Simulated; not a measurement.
# Si4Gd2, HSE06: a self-consistent calculation at fixed positions

Program: an electronic-structure code (development build), plane waves with its own PAW datasets. The cell is a known structure type with other elements put in, at an estimated volume. It was generated, and needn't be a real material.

## Input

Lengths are in Å, energies in eV and positions fractional. Keys for the starting density, mixing and convergence are left out.

```yaml
crystal:
  lattice:
    - [0.0, 4.33076949, 0.0]
    - [4.33076949, 0.0, 0.0]
    - [2.16538524, 2.16538524, -6.74792091]
  atoms:
    - { symbol: Si, position: [0.414, 0.414, 0.172], spin: 0.0 }
    - { symbol: Si, position: [0.164, 0.664, 0.672], spin: 0.0 }
    - { symbol: Si, position: [0.336, 0.836, 0.328], spin: 0.0 }
    - { symbol: Si, position: [0.586, 0.586, 0.828], spin: 0.0 }
    - { symbol: Gd, position: [0.0, 0.0, 0.0], spin: 7.0 }
    - { symbol: Gd, position: [0.75, 0.25, 0.5], spin: -7.0 }
kpoints:
  mp_grid: { grid: [3, 3, 2], shift: [0, 0, 0] }
magnetization:
  spin_polarized: true
scf:
  occupations: { method: fermi_dirac }
hamiltonian:
  pseudopotentials: { kind: paw }
  xc: hse06
basis:
  ecutwfc: 420
```

## Result

The hybrid ran on the mesh above. Its free energy and density were then corrected to a 5×5×3 mesh, by adding the change that a PBE run showed between the two meshes.

- Free energy: -21218.2869 eV per cell, -3536.3812 eV per atom (its zero depends on the PAW datasets)
- Valence electrons: 52
- k-points at the start of the run: 8
- Spin: collinear
- Total spin moment of the cell: about 0.0 μB

Electrons near each atom are the smooth valence density's integral over a sphere (radii in Å: Si 1.40, Gd 1.40). The spheres may overlap, only waves up to 11 Å⁻¹ are summed, and the values aren't ionic charges. The spin moments are the program's own, from other spheres that don't overlap.

| Atom | Electrons | Spin moment, μB |
|---|---|---|
| Si 1 | 3.52 | -0.01 |
| Si 2 | 3.52 | 0.01 |
| Si 3 | 3.52 | 0.01 |
| Si 4 | 3.52 | -0.01 |
| Gd 5 | 15.61 | 7.11 |
| Gd 6 | 15.61 | -7.11 |

Long-wave Fourier components of the smooth valence density, as its integral over the cell times exp(-iG·r), in electrons:

| h k l | d, Å | Re | Im |
|---|---|---|---|
| 0 1 0 | 4.124 | 9.42 | -9.42 |
| 0 1 1 | 4.124 | 9.42 | 9.42 |
| 1 0 0 | 4.124 | 9.42 | 9.42 |
| 1 0 1 | 4.124 | 9.42 | -9.42 |
| 0 0 2 | 3.374 | 19.4 | 0.00 |
| 0 1 2 | 3.120 | 10.8 | -10.8 |
| 0 1 -1 | 3.120 | 10.8 | 10.8 |
| 1 0 2 | 3.120 | 10.8 | 10.8 |
| 1 0 -1 | 3.120 | 10.8 | -10.8 |
| 1 1 0 | 2.789 | 20.8 | 0.00 |
| 1 1 2 | 2.789 | 20.9 | 0.00 |
| 1 -1 1 | 2.789 | 20.8 | 0.00 |
| 1 -1 -1 | 2.789 | 20.8 | 0.00 |
| 0 1 3 | 2.291 | 8.31 | 8.31 |

This state isn't known to be the ground state.
